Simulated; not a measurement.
# NiCl2, RPBE with spin-orbit coupling: a self-consistent calculation at fixed positions

Program: an electronic-structure code (development build), plane waves with its own PAW datasets. The cell is a known structure type with other elements put in, then strained and with its atoms displaced. It was generated, and needn't be a real material.

## Input

Lengths are in Å, energies in eV and positions fractional. Keys for the starting density, mixing and convergence are left out.

```yaml
crystal:
  lattice:
    - [3.515192, -0.037527, -0.075417]
    - [-1.790095, 3.027383, 0.056049]
    - [-1.890568, 1.055931, 5.841697]
  atoms:
    - { symbol: Ni, position: [0.991209, 0.990748, 0.014367], spin: 2, spin_axis: [-0.49176, -0.67092, 0.555] }
    - { symbol: Cl, position: [0.583497, 0.380453, 0.763338] }
    - { symbol: Cl, position: [0.396414, 0.58901, 0.23423] }
kpoints:
  mp_grid: { grid: [6, 6, 3], shift: [0.5, 0.0, 0.0] }
magnetization:
  noncollinear: true
  spin_orbit: true
scf:
  occupations: { method: fermi_dirac }
hamiltonian:
  pseudopotentials: { kind: paw_fr }
  xc: rpbe
basis:
  ecutwfc: 420
```

## Result

- Free energy: -8013.2365 eV per cell, -2671.0788 eV per atom (its zero depends on the PAW datasets)
- Energy extrapolated to zero smearing: -8013.2356 eV per cell
- Valence electrons: 32
- k-points at the start of the run: 108
- Spin: spinor wavefunctions
- Total spin moment of the cell: about (-1.0, -1.3, 1.1) μB

Electrons near each atom are the smooth valence density's integral over a sphere (radii in Å: Ni 1.38, Cl 1.28). The spheres may overlap, only waves up to 11 Å⁻¹ are summed, and the values aren't ionic charges. The spin moments are the program's own, under a smooth weight round each atom that overlaps its neighbours', so an atom can show some of a neighbour's spin and they needn't add up to the total.

| Atom | Electrons | Spin moment (x, y, z), μB |
|---|---|---|
| Ni 1 | 17.26 | -0.71, -0.97, 0.81 |
| Cl 2 | 6.23 | -0.10, -0.14, 0.12 |
| Cl 3 | 6.27 | -0.10, -0.14, 0.12 |

Long-wave Fourier components of the smooth valence density, as its integral over the cell times exp(-iG·r), in electrons:

| h k l | d, Å | Re | Im |
|---|---|---|---|
| 0 0 1 | 5.794 | 17.4 | -1.44 |
| 1 -1 -1 | 3.037 | 6.99 | 1.46 |
| 0 1 0 | 2.958 | 7.97 | 0.26 |
| 1 0 0 | 2.947 | 7.69 | 0.38 |
| 0 0 2 | 2.897 | 6.54 | -2.50 |
| 1 0 -1 | 2.868 | 16.1 | 2.09 |
| 0 1 1 | 2.853 | 16.6 | -0.07 |
| 1 -1 0 | 2.850 | 15.2 | -0.11 |
| 1 -1 -2 | 2.554 | 9.55 | 2.34 |
| 0 1 -1 | 2.460 | 8.60 | 1.49 |
| 1 0 1 | 2.437 | 8.97 | -0.64 |
| 1 0 -2 | 2.309 | 15.2 | 2.93 |
| 0 1 2 | 2.288 | 15.2 | -1.03 |
| 1 -1 1 | 2.250 | 15.3 | -1.17 |

This state isn't known to be the ground state.
